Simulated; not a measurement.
# Mo2As4, PBE: a self-consistent calculation at fixed positions

Program: an electronic-structure code (development build), plane waves with its own PAW datasets. The cell is a slab in vacuum. It was generated, and needn't be a real material.

## Input

Lengths are in Å, energies in eV and positions fractional. Keys for the starting density, mixing and convergence are left out.

```yaml
crystal:
  lattice:
    - [3.33448, 0.0, 0.0]
    - [0.016924, -8.664093, 0.0]
    - [0.0, 0.0, 12.802458]
  atoms:
    - { symbol: Mo, position: [0.471709, 0.68437, 0.030142] }
    - { symbol: Mo, position: [0.964127, 0.979822, 0.246324] }
    - { symbol: As, position: [0.008268, 0.896755, 0.053509] }
    - { symbol: As, position: [0.569935, 0.778887, 0.209119] }
    - { symbol: As, position: [0.073625, 0.451879, 0.121402] }
    - { symbol: As, position: [0.495293, 0.194644, 0.192349] }
kpoints:
  mp_grid: { grid: [5, 2, 1], shift: [0.0, 0.0, 0.0] }
magnetization:
  spin_polarized: false
scf:
  occupations: { method: fermi_dirac }
  lower_state_search: "off"
hamiltonian:
  pseudopotentials: { kind: paw }
  xc: pbe
basis:
  ecutwfc: 420
```

## Result

- Free energy: -29331.5910 eV per cell, -4888.5985 eV per atom (its zero depends on the PAW datasets)
- Energy extrapolated to zero smearing: -29331.5002 eV per cell
- Valence electrons: 88
- k-points at the start of the run: 6
- Spin: not polarised

Electrons near each atom are the smooth valence density's integral over a sphere (radii in Å: Mo 1.40, As 1.40). The spheres may overlap, only waves up to 11 Å⁻¹ are summed, and the values aren't ionic charges.

| Atom | Electrons |
|---|---|
| Mo 1 | 12.62 |
| Mo 2 | 12.80 |
| As 3 | 14.21 |
| As 4 | 14.40 |
| As 5 | 13.72 |
| As 6 | 13.90 |

Long-wave Fourier components of the smooth valence density, as its integral over the cell times exp(-iG·r), in electrons:

| h k l | d, Å | Re | Im |
|---|---|---|---|
| 0 0 1 | 12.803 | 46.8 | -58.7 |
| 0 1 0 | 8.664 | 12.7 | 18.3 |
| 0 1 1 | 7.175 | 3.31 | 2.27 |
| 0 1 -1 | 7.175 | -6.04 | 27.6 |
| 0 0 2 | 6.401 | -11.6 | -42.7 |
| 0 1 2 | 5.149 | -9.88 | 14.9 |
| 0 1 -2 | 5.149 | -16.4 | 9.14 |
| 0 2 0 | 4.332 | -4.46 | 10.2 |
| 0 0 3 | 4.268 | -12.7 | -0.42 |
| 0 2 1 | 4.104 | 4.13 | 10.1 |
| 0 2 -1 | 4.104 | -8.75 | 3.88 |
| 0 1 3 | 3.828 | 7.03 | 30.3 |
| 0 1 -3 | 3.828 | -0.82 | -0.61 |
| 0 2 2 | 3.588 | 11.4 | 3.75 |

This state isn't known to be the ground state.
